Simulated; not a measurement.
# Ba2Au4S4, a composed functional: a self-consistent calculation at fixed positions

Program: an electronic-structure code (development build), plane waves with its own PAW datasets. The cell matches entry 4345844 of the Crystallography Open Database, at 0.992 times its volume per atom.

## Input

Lengths are in Å, energies in eV and positions fractional. Keys for the starting density, mixing and convergence are left out.

```yaml
crystal:
  lattice:
    - [0.0, 6.371613, 0.0]
    - [6.371613, 0.0, 0.0]
    - [3.185807, 3.185807, -6.375482]
  atoms:
    - { symbol: Ba, position: [0.375, 0.625, 0.75] }
    - { symbol: Ba, position: [0.625, 0.375, 0.25] }
    - { symbol: Au, position: [0.0, 0.5, 0.5] }
    - { symbol: Au, position: [0.5, 0.0, 0.0] }
    - { symbol: Au, position: [0.0, 0.0, 0.5] }
    - { symbol: Au, position: [0.0, 0.0, 0.0] }
    - { symbol: S, position: [0.1303, 0.3803, 0.2394] }
    - { symbol: S, position: [0.3803, 0.1303, 0.7394] }
    - { symbol: S, position: [0.8697, 0.6197, 0.7606] }
    - { symbol: S, position: [0.6197, 0.8697, 0.2606] }
kpoints:
  mp_grid: { grid: [3, 3, 3], shift: [0.0, 0.0, 0.5] }
magnetization:
  spin_polarized: false
scf:
  occupations: { method: fermi_dirac }
  lower_state_search: "off"
hamiltonian:
  pseudopotentials: { kind: paw }
  xc: { exchange: slater, correlation: lda }
basis:
  ecutwfc: 420
```

## Result

- Free energy: -66506.1325 eV per cell, -6650.6132 eV per atom (its zero depends on the PAW datasets)
- Energy extrapolated to zero smearing: -66506.1323 eV per cell
- Valence electrons: 120
- k-points at the start of the run: 6
- Spin: not polarised

Electrons near each atom are the smooth valence density's integral over a sphere (radii in Å: Ba 1.40, Au 1.40, S 1.32). The spheres may overlap, only waves up to 11 Å⁻¹ are summed, and the values aren't ionic charges.

| Atom | Electrons |
|---|---|
| Ba 1 | 7.35 |
| Ba 2 | 7.35 |
| Au 3 | 17.94 |
| Au 4 | 17.94 |
| Au 5 | 17.94 |
| Au 6 | 17.94 |
| S 7 | 5.51 |
| S 8 | 5.51 |
| S 9 | 5.51 |
| S 10 | 5.51 |

Long-wave Fourier components of the smooth valence density, as its integral over the cell times exp(-iG·r), in electrons:

| h k l | d, Å | Re | Im |
|---|---|---|---|
| 0 1 0 | 5.700 | 22.5 | 0.00 |
| 0 1 1 | 5.700 | 22.5 | 0.00 |
| 1 0 0 | 5.700 | 22.5 | 0.00 |
| 1 0 1 | 5.700 | -22.5 | 0.00 |
| 1 1 0 | 3.679 | -4.44 | 0.00 |
| 1 1 2 | 3.679 | 4.44 | 0.00 |
| 1 -1 1 | 3.679 | 4.44 | 0.00 |
| 1 -1 -1 | 3.679 | -4.44 | 0.00 |
| 1 0 2 | 3.536 | 31.7 | 0.00 |
| 0 1 2 | 3.536 | 31.7 | 0.00 |
| 0 1 -1 | 3.536 | 31.7 | 0.00 |
| 1 0 -1 | 3.536 | -31.7 | 0.00 |
| 0 0 2 | 3.188 | 30.0 | 0.00 |
| 0 2 1 | 3.186 | 19.0 | 0.00 |

This state isn't known to be the ground state.
